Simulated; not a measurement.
# Cl12Os3, a composed functional: a self-consistent calculation at fixed positions

Program: an electronic-structure code (development build), plane waves with its own PAW datasets. The cell is a slab in vacuum. It was generated, and needn't be a real material.

## Input

Lengths are in Å, energies in eV and positions fractional. Keys for the starting density, mixing and convergence are left out.

```yaml
crystal:
  lattice:
    - [5.937099, 0.0, 0.0]
    - [-0.059206, 3.716833, 0.0]
    - [0.0, 0.0, 33.70439074]
  atoms:
    - { symbol: Cl, position: [0.791687, 0.399264, 0.28141451] }
    - { symbol: Cl, position: [0.759208, 0.380376, 0.45962605] }
    - { symbol: Cl, position: [0.7246, 0.321831, 0.62831473] }
    - { symbol: Cl, position: [0.153998, 0.352587, 0.39569145] }
    - { symbol: Cl, position: [0.088803, 0.31868, 0.55908607] }
    - { symbol: Cl, position: [0.0629, 0.258273, 0.74780734] }
    - { symbol: Os, position: [0.956076, 0.941181, 0.25219266] }
    - { symbol: Os, position: [0.931662, 0.885401, 0.43095208] }
    - { symbol: Os, position: [0.928888, 0.80897, 0.59988639] }
    - { symbol: Cl, position: [0.303105, 0.876994, 0.30211604] }
    - { symbol: Cl, position: [0.222731, 0.860069, 0.46986228] }
    - { symbol: Cl, position: [0.131242, 0.8337, 0.64944742] }
    - { symbol: Cl, position: [0.681339, 0.049495, 0.39012389] }
    - { symbol: Cl, position: [0.615998, 0.7904, 0.55107704] }
    - { symbol: Cl, position: [0.581645, 0.762563, 0.72274723] }
kpoints:
  mp_grid: { grid: [3, 5, 1], shift: [0.0, 0.5, 0.0] }
magnetization:
  spin_polarized: false
scf:
  occupations: { method: fermi_dirac }
  lower_state_search: "off"
hamiltonian:
  pseudopotentials: { kind: paw }
  xc:
    exchange: { pbe: { weight: 1.0, kappa: 1.214, mu: 0.2076 } }
    correlation: pbesol
efield:
  axis: 3
  dipole_correction: true
  amplitude: -0.013
basis:
  ecutwfc: 420
```

## Result

- Free energy: -47151.1502 eV per cell, -3143.4100 eV per atom (its zero depends on the PAW datasets)
- Energy extrapolated to zero smearing: -47150.7330 eV per cell
- Valence electrons: 132
- k-points at the start of the run: 8
- Spin: not polarised

Electrons near each atom are the smooth valence density's integral over a sphere (radii in Å: Cl 1.28, Os 1.40). The spheres may overlap, only waves up to 11 Å⁻¹ are summed, and the values aren't ionic charges.

| Atom | Electrons |
|---|---|
| Cl 1 | 6.29 |
| Cl 2 | 6.33 |
| Cl 3 | 6.23 |
| Cl 4 | 6.18 |
| Cl 5 | 6.17 |
| Cl 6 | 5.84 |
| Os 7 | 14.50 |
| Os 8 | 15.09 |
| Os 9 | 14.88 |
| Cl 10 | 6.05 |
| Cl 11 | 6.31 |
| Cl 12 | 6.38 |
| Cl 13 | 6.38 |
| Cl 14 | 6.14 |
| Cl 15 | 5.87 |

Long-wave Fourier components of the smooth valence density, as its integral over the cell times exp(-iG·r), in electrons:

| h k l | d, Å | Re | Im |
|---|---|---|---|
| 0 0 1 | 33.704 | -78.9 | -9.20 |
| 0 0 2 | 16.852 | -2.19 | -0.95 |
| 0 0 3 | 11.235 | 13.9 | 9.53 |
| 0 0 4 | 8.426 | 5.34 | 5.53 |
| 0 0 5 | 6.741 | 16.9 | -25.1 |
| 1 0 0 | 5.936 | 43.0 | 18.6 |
| 1 0 1 | 5.846 | -21.9 | -20.2 |
| 1 0 -1 | 5.846 | -26.2 | -3.93 |
| 0 0 6 | 5.617 | -48.6 | 22.0 |
| 1 0 2 | 5.599 | 2.84 | -0.98 |
| 1 0 -2 | 5.599 | -5.15 | 4.87 |
| 1 0 3 | 5.249 | -6.17 | 12.1 |
| 1 0 -3 | 5.249 | 6.95 | -10.3 |
| 1 0 4 | 4.853 | -2.44 | 2.42 |

This state isn't known to be the ground state.
